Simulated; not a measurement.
# Ge2YCo2, r2SCAN +U: a self-consistent calculation at fixed positions

Program: an electronic-structure code (development build), plane waves with its own PAW datasets. The cell is a known structure type with other elements put in, at an estimated volume. It was generated, and needn't be a real material.

## Input

Lengths are in Å, energies in eV and positions fractional. Keys for the starting density, mixing and convergence are left out.

```yaml
crystal:
  lattice:
    - [0.0, 4.097685, 0.0]
    - [4.097685, 0.0, 0.0]
    - [2.048843, 2.048843, -5.031115]
  atoms:
    - { symbol: Ge, position: [0.376, 0.376, 0.248] }
    - { symbol: Ge, position: [0.624, 0.624, 0.752] }
    - { symbol: "Y", position: [0.0, 0.0, 0.0] }
    - { symbol: Co, position: [0.75, 0.25, 0.5] }
    - { symbol: Co, position: [0.25, 0.75, 0.5] }
kpoints:
  mp_grid: { grid: [5, 5, 4], shift: [0.5, 0.5, 0.0] }
magnetization:
  spin_polarized: false
scf:
  occupations: { method: fermi_dirac }
  lower_state_search: "off"
hamiltonian:
  pseudopotentials: { kind: paw }
  xc: r2scan
  hubbard:
    projectors: all-electron-ortho-atomic
    sites: [{ species: Co, l: d, u_eff: 2.56 }]
basis:
  ecutwfc: 500
```

## Result

- Free energy: -22727.2235 eV per cell, -4545.4447 eV per atom (its zero depends on the PAW datasets)
- Energy extrapolated to zero smearing: -22727.1869 eV per cell
- Valence electrons: 73
- k-points at the start of the run: 33
- Spin: not polarised

Electrons near each atom are the smooth valence density's integral over a sphere (radii in Å: Ge 1.40, Y 1.40, Co 1.39). The spheres may overlap, only waves up to 11 Å⁻¹ are summed, and the values aren't ionic charges.

| Atom | Electrons |
|---|---|
| Ge 1 | 13.29 |
| Ge 2 | 13.29 |
| Y 3 | 8.88 |
| Co 4 | 16.81 |
| Co 5 | 16.81 |

Eigenvalues of the Hubbard occupation matrices (for one spin):

- Co 4 3d: 0.58 0.81 0.86 0.86 0.91
- Co 5 3d: 0.58 0.81 0.86 0.86 0.91

Long-wave Fourier components of the smooth valence density, as its integral over the cell times exp(-iG·r), in electrons:

| h k l | d, Å | Re | Im |
|---|---|---|---|
| 0 0 1 | 5.031 | -22.1 | 0.00 |
| 0 1 0 | 3.795 | -8.94 | 0.00 |
| 0 1 1 | 3.795 | -8.94 | 0.00 |
| 1 0 0 | 3.795 | -8.94 | 0.00 |
| 1 0 1 | 3.795 | -8.94 | 0.00 |
| 1 -1 0 | 2.897 | -1.00 | 0.00 |
| 1 1 1 | 2.897 | -1.00 | 0.00 |
| 0 1 2 | 2.595 | 16.6 | 0.00 |
| 0 1 -1 | 2.595 | 16.6 | 0.00 |
| 1 0 2 | 2.595 | 16.6 | 0.00 |
| 1 0 -1 | 2.595 | 16.6 | 0.00 |
| 0 0 2 | 2.516 | 9.39 | 0.00 |
| 1 1 0 | 2.511 | 27.1 | 0.00 |
| 1 1 2 | 2.511 | 27.1 | 0.00 |

This state isn't known to be the ground state.
